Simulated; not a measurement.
# O6Sr2CuTe, PBE: a self-consistent calculation at fixed positions

Program: an electronic-structure code (development build), plane waves with its own PAW datasets. The cell is strained, with displaced atoms. It was generated, and needn't be a real material.

## Input

Lengths are in Å, energies in eV and positions fractional. Keys for the starting density, mixing and convergence are left out.

```yaml
crystal:
  lattice:
    - [0.068983, 5.241467, -0.060396]
    - [5.444073, 0.068983, 0.041121]
    - [2.724475, 2.702303, -4.167061]
  atoms:
    - { symbol: O, position: [0.178728, 0.319511, 0.027219] }
    - { symbol: O, position: [0.334866, 0.82047, 0.955828] }
    - { symbol: O, position: [0.775931, 0.711762, 0.971797] }
    - { symbol: O, position: [0.669151, 0.188168, 0.070159] }
    - { symbol: O, position: [0.281791, 0.249727, 0.455865] }
    - { symbol: O, position: [0.686097, 0.71312, 0.64588] }
    - { symbol: Sr, position: [0.735488, 0.23847, 0.509931] }
    - { symbol: Sr, position: [0.245039, 0.700771, 0.508924] }
    - { symbol: Cu, position: [0.990427, 0.998151, 0.992015] }
    - { symbol: Te, position: [0.523318, 0.496546, 0.018168] }
kpoints:
  mp_grid: { grid: [4, 4, 4], shift: [0.5, 0.5, 0.5] }
magnetization:
  spin_polarized: false
scf:
  occupations: { method: fermi_dirac }
  lower_state_search: "off"
hamiltonian:
  pseudopotentials: { kind: paw }
  xc: pbe
basis:
  ecutwfc: 420
```

## Result

- Free energy: -24093.1299 eV per cell, -2409.3130 eV per atom (its zero depends on the PAW datasets)
- Energy extrapolated to zero smearing: -24093.0711 eV per cell
- Valence electrons: 91
- k-points at the start of the run: 32
- Spin: not polarised

Electrons near each atom are the smooth valence density's integral over a sphere (radii in Å: O 0.95, Sr 1.40, Cu 1.40, Te 1.40). The spheres may overlap, only waves up to 11 Å⁻¹ are summed, and the values aren't ionic charges.

| Atom | Electrons |
|---|---|
| O 1 | 5.71 |
| O 2 | 5.77 |
| O 3 | 6.09 |
| O 4 | 5.89 |
| O 5 | 5.84 |
| O 6 | 6.18 |
| Sr 7 | 8.16 |
| Sr 8 | 8.11 |
| Cu 9 | 18.79 |
| Te 10 | 17.78 |

Long-wave Fourier components of the smooth valence density, as its integral over the cell times exp(-iG·r), in electrons:

| h k l | d, Å | Re | Im |
|---|---|---|---|
| 0 1 0 | 4.586 | 2.60 | -0.30 |
| 0 1 1 | 4.521 | -3.32 | 3.76 |
| 1 0 1 | 4.479 | 1.92 | 5.80 |
| 1 0 0 | 4.387 | -0.89 | 2.82 |
| 0 0 1 | 4.156 | 26.8 | 2.22 |
| 1 1 1 | 3.825 | 23.1 | -5.51 |
| 1 -1 0 | 3.726 | 22.6 | 2.10 |
| 1 1 2 | 2.823 | 25.0 | 0.99 |
| 1 -1 1 | 2.813 | 22.2 | 2.43 |
| 1 1 0 | 2.806 | 19.4 | -0.26 |
| 1 -1 -1 | 2.738 | 22.8 | -2.31 |
| 0 2 1 | 2.721 | 24.9 | 4.32 |
| 2 0 1 | 2.620 | 23.4 | -2.89 |
| 0 1 -1 | 2.485 | 15.2 | 1.34 |

This state isn't known to be the ground state.
